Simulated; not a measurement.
# TmRu2Ge2, a composed functional: a self-consistent calculation at fixed positions

Program: an electronic-structure code (development build), plane waves with its own PAW datasets. The cell is strained, with displaced atoms. It was generated, and needn't be a real material.

## Input

Lengths are in Å, energies in eV and positions fractional. Keys for the starting density, mixing and convergence are left out.

```yaml
crystal:
  lattice:
    - [-0.000456, 4.150709, -0.000254]
    - [4.150153, -0.000456, -0.000753]
    - [2.075726, 2.075423, -4.843277]
  atoms:
    - { symbol: Tm, position: [0.022171, 0.958523, 0.984911] }
    - { symbol: Ru, position: [0.716144, 0.267363, 0.505443] }
    - { symbol: Ru, position: [0.205193, 0.731343, 0.542155] }
    - { symbol: Ge, position: [0.400158, 0.354441, 0.240909] }
    - { symbol: Ge, position: [0.629246, 0.649314, 0.802639] }
kpoints:
  mp_grid: { grid: [5, 5, 4], shift: [0.0, 0.0, 0.5] }
magnetization:
  spin_polarized: false
scf:
  occupations: { method: fermi_dirac, width: 0.0323 }
  lower_state_search: "off"
hamiltonian:
  pseudopotentials: { kind: paw }
  xc: { exchange: { pbe: 0.19, rpw86: 0.81 }, correlation: pbesol }
basis:
  ecutwfc: 420
```

## Result

- Free energy: -33476.1524 eV per cell, -6695.2305 eV per atom (its zero depends on the PAW datasets)
- Energy extrapolated to zero smearing: -33476.1188 eV per cell
- Valence electrons: 83
- k-points at the start of the run: 50
- Spin: not polarised

Electrons near each atom are the smooth valence density's integral over a sphere (radii in Å: Tm 1.40, Ru 1.40, Ge 1.40). The spheres may overlap, only waves up to 11 Å⁻¹ are summed, and the values aren't ionic charges.

| Atom | Electrons |
|---|---|
| Tm 1 | 21.02 |
| Ru 2 | 15.36 |
| Ru 3 | 15.39 |
| Ge 4 | 13.78 |
| Ge 5 | 13.84 |

Long-wave Fourier components of the smooth valence density, as its integral over the cell times exp(-iG·r), in electrons:

| h k l | d, Å | Re | Im |
|---|---|---|---|
| 0 0 1 | 4.843 | -1.89 | 5.11 |
| 1 0 1 | 3.815 | 2.83 | 3.32 |
| 0 1 1 | 3.815 | -2.89 | 9.16 |
| 1 0 0 | 3.815 | 2.06 | -0.77 |
| 0 1 0 | 3.814 | 1.43 | 4.77 |
| 1 -1 0 | 2.935 | 14.7 | -12.2 |
| 1 1 1 | 2.934 | 14.3 | -3.04 |
| 0 1 2 | 2.549 | 18.9 | 4.37 |
| 1 0 2 | 2.549 | 18.3 | -1.94 |
| 1 0 -1 | 2.548 | 20.3 | -3.86 |
| 0 1 -1 | 2.548 | 29.3 | 4.38 |
| 1 -1 -1 | 2.510 | 33.9 | -0.10 |
| 1 1 2 | 2.510 | 36.5 | 0.68 |
| 1 -1 1 | 2.510 | 28.9 | -2.68 |

This state isn't known to be the ground state.
